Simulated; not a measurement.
# S4Ba2Pd2, PBE with spin-orbit coupling: a self-consistent calculation at fixed positions

Program: an electronic-structure code (development build), plane waves with its own PAW datasets. The cell is a known structure type with other elements put in, at an estimated volume. It was generated, and needn't be a real material.

## Input

Lengths are in Å, energies in eV and positions fractional. Keys for the starting density, mixing and convergence are left out.

```yaml
crystal:
  lattice:
    - [4.551379, 0.0, 0.0]
    - [0.0, 4.551379, 0.0]
    - [0.0, 0.0, 9.136661]
  atoms:
    - { symbol: S, position: [0.75, 0.25, 0.5] }
    - { symbol: S, position: [0.25, 0.75, 0.5] }
    - { symbol: S, position: [0.25, 0.25, 0.1528] }
    - { symbol: S, position: [0.75, 0.75, 0.8472] }
    - { symbol: Ba, position: [0.25, 0.25, 0.8048] }
    - { symbol: Ba, position: [0.75, 0.75, 0.1952] }
    - { symbol: Pd, position: [0.25, 0.25, 0.4135], spin: 1, spin_axis: [0.0, 0.0, 1.0] }
    - { symbol: Pd, position: [0.75, 0.75, 0.5865], spin: 1, spin_axis: [0.0, 0.0, 1.0] }
kpoints:
  mp_grid: { grid: [4, 4, 2], shift: [0.5, 0.5, 0.0] }
magnetization:
  noncollinear: true
  spin_orbit: true
scf:
  occupations: { method: fermi_dirac }
hamiltonian:
  pseudopotentials: { kind: paw_fr }
  xc: pbe
basis:
  ecutwfc: 420
```

## Result

- Free energy: -29476.0894 eV per cell, -3684.5112 eV per atom (its zero depends on the PAW datasets)
- Energy extrapolated to zero smearing: -29476.0522 eV per cell
- Valence electrons: 80
- k-points at the start of the run: 6
- Spin: spinor wavefunctions, with every site's spin moment under 0.01 μB

Electrons near each atom are the smooth valence density's integral over a sphere (radii in Å: S 1.32, Ba 1.40, Pd 1.40). The spheres may overlap, only waves up to 11 Å⁻¹ are summed, and the values aren't ionic charges.

| Atom | Electrons |
|---|---|
| S 1 | 5.46 |
| S 2 | 5.46 |
| S 3 | 5.37 |
| S 4 | 5.37 |
| Ba 5 | 7.34 |
| Ba 6 | 7.34 |
| Pd 7 | 17.50 |
| Pd 8 | 17.50 |

Long-wave Fourier components of the smooth valence density, as the integral over the cell of the density times exp(-iG·r), in electrons:

| h k l | d, Å | Re | Im |
|---|---|---|---|
| 0 0 1 | 9.137 | -27.9 | 0.00 |
| 0 0 2 | 4.568 | 9.92 | 0.00 |
| 0 1 1 | 4.074 | -11.0 | 0.00 |
| 0 1 -1 | 4.074 | 11.0 | 0.00 |
| 1 0 1 | 4.074 | -11.0 | 0.00 |
| 1 0 -1 | 4.074 | 11.0 | 0.00 |
| 0 1 2 | 3.224 | 20.8 | 0.00 |
| 0 1 -2 | 3.224 | -20.8 | 0.00 |
| 1 0 2 | 3.224 | 20.8 | 0.00 |
| 1 0 -2 | 3.224 | -20.8 | 0.00 |
| 1 1 0 | 3.218 | -32.3 | 0.00 |
| 1 -1 0 | 3.218 | 32.3 | 0.00 |
| 0 0 3 | 3.046 | -15.3 | 0.00 |
| 1 1 1 | 3.035 | 9.30 | 0.00 |

This state isn't known to be the ground state.
